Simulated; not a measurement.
# EuB2Rh2, PBE: a self-consistent calculation at fixed positions

Program: an electronic-structure code (development build), plane waves with its own PAW datasets. The cell is a known structure type with other elements put in, then strained and with its atoms displaced. It was generated, and needn't be a real material.

## Input

Lengths are in Å, energies in eV and positions fractional. Keys for the starting density, mixing and convergence are left out.

```yaml
crystal:
  lattice:
    - [0.051105, 3.611323, -0.017716]
    - [3.576623, 0.051105, 0.090151]
    - [1.702027, 1.853191, -4.617636]
  atoms:
    - { symbol: Eu, position: [0.992914, 0.005368, 0.005689] }
    - { symbol: B, position: [0.343592, 0.321617, 0.286152] }
    - { symbol: B, position: [0.64181, 0.607095, 0.72986] }
    - { symbol: Rh, position: [0.773996, 0.245161, 0.501426] }
    - { symbol: Rh, position: [0.290737, 0.77147, 0.499756] }
kpoints:
  mp_grid: { grid: [5, 5, 4], shift: [0.5, 0.0, 0.5] }
magnetization:
  spin_polarized: true
scf:
  occupations: { method: gaussian, width: 0.2439 }
hamiltonian:
  pseudopotentials: { kind: paw }
  xc: pbe
basis:
  ecutwfc: 420
```

## Result

- Free energy: -21884.7113 eV per cell, -4376.9423 eV per atom (its zero depends on the PAW datasets)
- Energy extrapolated to zero smearing: -21884.6540 eV per cell
- Valence electrons: 57
- k-points at the start of the run: 50
- Spin: collinear
- Total spin moment of the cell: about 6.6 μB

Electrons near each atom are the smooth valence density's integral over a sphere (radii in Å: Eu 1.40, B 1.15, Rh 1.40). The spheres may overlap, only waves up to 11 Å⁻¹ are summed, and the values aren't ionic charges. The spin moments are the program's own, from other spheres that don't overlap.

| Atom | Electrons | Spin moment, μB |
|---|---|---|
| Eu 1 | 15.07 | 6.40 |
| B 2 | 3.43 | -0.01 |
| B 3 | 3.25 | -0.01 |
| Rh 4 | 17.30 | -0.01 |
| Rh 5 | 17.28 | -0.01 |

Long-wave Fourier components of the smooth valence density, as its integral over the cell times exp(-iG·r), in electrons:

| h k l | d, Å | Re | Im |
|---|---|---|---|
| 0 0 1 | 4.649 | -15.5 | -0.33 |
| 0 1 0 | 3.391 | 10.7 | -0.94 |
| 1 0 1 | 3.378 | 9.51 | -0.11 |
| 1 0 0 | 3.353 | 7.50 | 0.63 |
| 0 1 1 | 3.281 | 6.59 | -1.00 |
| 1 1 1 | 2.577 | -7.38 | 5.07 |
| 1 -1 0 | 2.503 | -7.77 | 2.97 |
| 0 1 -1 | 2.401 | 7.67 | 0.52 |
| 1 0 2 | 2.364 | 8.26 | -0.14 |
| 1 0 -1 | 2.339 | 9.81 | 0.53 |
| 0 0 2 | 2.325 | 22.1 | -0.47 |
| 0 1 2 | 2.286 | 9.64 | -0.65 |
| 1 1 0 | 2.281 | 22.1 | -4.11 |
| 1 -1 1 | 2.244 | 22.3 | -2.08 |

This state isn't known to be the ground state.
